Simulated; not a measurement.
# HSiGaCa, a composed functional: a self-consistent calculation at fixed positions

Program: an electronic-structure code (development build), plane waves with its own PAW datasets. The cell is a slab in vacuum. It was generated, and needn't be a real material.

## Input

Lengths are in Å, energies in eV and positions fractional. Keys for the starting density, mixing and convergence are left out.

```yaml
crystal:
  lattice:
    - [4.172332, 0.0, 0.0]
    - [-2.209722, 3.488769, 0.0]
    - [0.0, 0.0, 15.236191]
  atoms:
    - { symbol: H, position: [0.676746, 0.329533, 0.208428] }
    - { symbol: Si, position: [0.360017, 0.683089, 0.061696] }
    - { symbol: Ga, position: [0.665065, 0.349717, 0.10572] }
    - { symbol: Ca, position: [0.032336, 0.019528, 0.233246] }
kpoints:
  mp_grid: { grid: [5, 5, 1], shift: [0.5, 0.0, 0.0] }
magnetization:
  spin_polarized: false
scf:
  occupations: { method: fermi_dirac }
  lower_state_search: "off"
hamiltonian:
  pseudopotentials: { kind: paw }
  xc: { exchange: r2scan, correlation: pbe }
basis:
  ecutwfc: 500
```

## Result

- Free energy: -6265.7719 eV per cell, -1566.4430 eV per atom (its zero depends on the PAW datasets)
- Energy extrapolated to zero smearing: -6265.7461 eV per cell
- Valence electrons: 28
- k-points at the start of the run: 13
- Spin: not polarised

Electrons near each atom are the smooth valence density's integral over a sphere (radii in Å: H 0.66, Si 1.40, Ga 1.40, Ca 1.40). The spheres may overlap, only waves up to 11 Å⁻¹ are summed, and the values aren't ionic charges.

| Atom | Electrons |
|---|---|
| H 1 | 0.72 |
| Si 2 | 3.18 |
| Ga 3 | 12.40 |
| Ca 4 | 8.37 |

Long-wave Fourier components of the smooth valence density, as its integral over the cell times exp(-iG·r), in electrons:

| h k l | d, Å | Re | Im |
|---|---|---|---|
| 0 0 1 | 15.236 | 15.0 | -19.8 |
| 0 0 2 | 7.618 | -4.10 | -16.5 |
| 0 0 3 | 5.079 | -6.83 | -4.63 |
| 0 0 4 | 3.809 | -2.58 | -2.87 |
| 1 -1 0 | 3.636 | 1.11 | -8.84 |
| 1 -1 1 | 3.537 | -9.37 | -9.02 |
| 1 -1 -1 | 3.537 | 3.02 | -2.96 |
| 1 0 0 | 3.525 | -0.31 | 6.72 |
| 0 1 0 | 3.489 | -0.65 | -7.98 |
| 1 0 1 | 3.434 | -0.02 | 3.35 |
| 1 0 -1 | 3.434 | -8.40 | 7.71 |
| 0 1 1 | 3.401 | -10.2 | -7.03 |
| 0 1 -1 | 3.401 | 1.30 | -3.28 |
| 1 -1 2 | 3.282 | -14.7 | 2.87 |

This state isn't known to be the ground state.
